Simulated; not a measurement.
# SrFeO2, PBE +U: a self-consistent calculation at fixed positions

Program: an electronic-structure code (development build), plane waves with its own PAW datasets. The cell is strained, with displaced atoms. It was generated, and needn't be a real material.

## Input

Lengths are in Å, energies in eV and positions fractional. Keys for the starting density, mixing and convergence are left out.

```yaml
crystal:
  lattice:
    - [3.946246, 0.009574, 0.004911]
    - [0.009574, 3.949145, 0.010347]
    - [0.004276, 0.009008, 3.425656]
  atoms:
    - { symbol: Sr, position: [0.491366, 0.505505, 0.525151] }
    - { symbol: Fe, position: [0.024133, 0.997909, 0.970219] }
    - { symbol: O, position: [0.522243, 0.919313, 0.966956] }
    - { symbol: O, position: [0.966873, 0.465583, 0.068511] }
kpoints:
  mp_grid: { grid: [5, 5, 5], shift: [0.0, 0.0, 0.5] }
magnetization:
  spin_polarized: true
scf:
  occupations: { method: fermi_dirac }
hamiltonian:
  pseudopotentials: { kind: paw }
  xc: pbe
  hubbard:
    projectors: all-electron-ortho-atomic
    sites: [{ species: Fe, l: d, u_eff: 6.08 }]
basis:
  ecutwfc: 420
```

## Result

- Free energy: -9159.6536 eV per cell, -2289.9134 eV per atom (its zero depends on the PAW datasets)
- Energy extrapolated to zero smearing: -9159.6530 eV per cell
- Valence electrons: 38
- k-points at the start of the run: 63
- Spin: collinear
- Total spin moment of the cell: about 4.0 μB

Electrons near each atom are the smooth valence density's integral over a sphere (radii in Å: Sr 1.40, Fe 1.40, O 0.95). The spheres may overlap, only waves up to 11 Å⁻¹ are summed, and the values aren't ionic charges. The spin moments are the program's own, from other spheres that don't overlap.

| Atom | Electrons | Spin moment, μB |
|---|---|---|
| Sr 1 | 8.26 | 0.00 |
| Fe 2 | 15.75 | 3.25 |
| O 3 | 5.75 | 0.09 |
| O 4 | 5.72 | 0.10 |

Eigenvalues of the Hubbard occupation matrices (spin up; spin down):

- Fe 2 3d: 0.96 0.99 1.00 1.00 1.00; 0.04 0.04 0.08 0.18 0.93

Long-wave Fourier components of the smooth valence density, as its integral over the cell times exp(-iG·r), in electrons:

| h k l | d, Å | Re | Im |
|---|---|---|---|
| 0 1 0 | 3.949 | 6.06 | 1.77 |
| 1 0 0 | 3.946 | 6.40 | -0.47 |
| 0 0 1 | 3.426 | 15.8 | 2.03 |
| 1 1 0 | 2.798 | 7.06 | -4.80 |
| 1 -1 0 | 2.785 | 7.17 | 1.27 |
| 0 1 1 | 2.594 | 13.0 | 4.89 |
| 1 0 1 | 2.590 | 14.0 | -1.23 |
| 1 0 -1 | 2.584 | 12.9 | 1.21 |
| 0 1 -1 | 2.581 | 14.5 | -2.56 |
| 1 1 1 | 2.173 | 0.07 | -1.03 |
| 1 -1 -1 | 2.163 | 0.50 | -2.63 |
| 1 1 -1 | 2.161 | 0.27 | -6.47 |
| 1 -1 1 | 2.159 | 0.14 | 3.24 |
| 0 2 0 | 1.974 | 15.0 | 3.86 |

This state isn't known to be the ground state.
